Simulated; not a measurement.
# F4S4Ce4, r2SCAN: a self-consistent calculation at fixed positions

Program: an electronic-structure code (development build), plane waves with its own PAW datasets. The cell matches entry 1525884 of the Crystallography Open Database, at 1.040 times its volume per atom.

## Input

Lengths are in Å, energies in eV and positions fractional. Keys for the starting density, mixing and convergence are left out.

```yaml
crystal:
  lattice:
    - [4.04433378, 4.04433378, 0.0]
    - [4.04433378, -4.04433378, 0.0]
    - [0.0, 0.0, 7.03890575]
  atoms:
    - { symbol: F, position: [0.0, 0.75, 0.0] }
    - { symbol: F, position: [0.5, 0.25, 0.0] }
    - { symbol: F, position: [0.0, 0.25, 0.0] }
    - { symbol: F, position: [0.5, 0.75, 0.0] }
    - { symbol: S, position: [0.25, 0.0, 0.648] }
    - { symbol: S, position: [0.75, 0.5, 0.648] }
    - { symbol: S, position: [0.25, 0.5, 0.352] }
    - { symbol: S, position: [0.75, 0.0, 0.352] }
    - { symbol: Ce, position: [0.25, 0.0, 0.2316] }
    - { symbol: Ce, position: [0.75, 0.5, 0.2316] }
    - { symbol: Ce, position: [0.25, 0.5, 0.7684] }
    - { symbol: Ce, position: [0.75, 0.0, 0.7684] }
kpoints:
  mp_grid: { grid: [3, 3, 3], shift: [0.5, 0.5, 0.5] }
magnetization:
  spin_polarized: true
scf:
  occupations: { method: fermi_dirac }
hamiltonian:
  pseudopotentials: { kind: paw }
  xc: r2scan
basis:
  ecutwfc: 500
```

## Result

- Free energy: -33249.7259 eV per cell, -2770.8105 eV per atom (its zero depends on the PAW datasets)
- Energy extrapolated to zero smearing: -33249.7037 eV per cell
- Valence electrons: 100
- k-points at the start of the run: 14 (the crystal's symmetry wasn't imposed)
- Spin: collinear
- Total spin moment of the cell: about 4.0 μB

Electrons near each atom are the smooth valence density's integral over a sphere (radii in Å: F 0.96, S 1.32, Ce 1.40). The spheres may overlap, only waves up to 11 Å⁻¹ are summed, and the values aren't ionic charges. The spin moments are the program's own, from other spheres that don't overlap.

| Atom | Electrons | Spin moment, μB |
|---|---|---|
| F 1 | 6.74 | 0.00 |
| F 2 | 6.74 | 0.00 |
| F 3 | 6.74 | 0.00 |
| F 4 | 6.74 | 0.00 |
| S 5 | 5.41 | -0.02 |
| S 6 | 5.41 | -0.02 |
| S 7 | 5.41 | -0.02 |
| S 8 | 5.41 | -0.02 |
| Ce 9 | 9.17 | 0.97 |
| Ce 10 | 9.17 | 0.97 |
| Ce 11 | 9.17 | 0.97 |
| Ce 12 | 9.17 | 0.97 |

Long-wave Fourier components of the smooth valence density, as its integral over the cell times exp(-iG·r), in electrons:

| h k l | d, Å | Re | Im |
|---|---|---|---|
| 0 0 1 | 7.039 | 18.7 | 0.00 |
| 0 0 2 | 3.519 | -2.78 | 0.00 |
| 1 1 1 | 3.507 | -11.8 | 0.00 |
| 1 1 -1 | 3.507 | 11.8 | 0.00 |
| 1 -1 1 | 3.507 | -11.8 | 0.00 |
| 1 -1 -1 | 3.507 | 11.8 | 0.00 |
| 0 2 0 | 2.860 | 5.32 | 0.00 |
| 2 0 0 | 2.860 | -5.32 | 0.00 |
| 1 1 2 | 2.655 | -11.4 | 0.00 |
| 1 1 -2 | 2.655 | 11.4 | 0.00 |
| 1 -1 2 | 2.655 | -11.4 | 0.00 |
| 1 -1 -2 | 2.655 | 11.4 | 0.00 |
| 0 2 1 | 2.650 | -23.8 | 0.00 |
| 0 2 -1 | 2.650 | -23.8 | 0.00 |

This state isn't known to be the ground state. An open f shell has many self-consistent states, and a run often ends in a higher one.
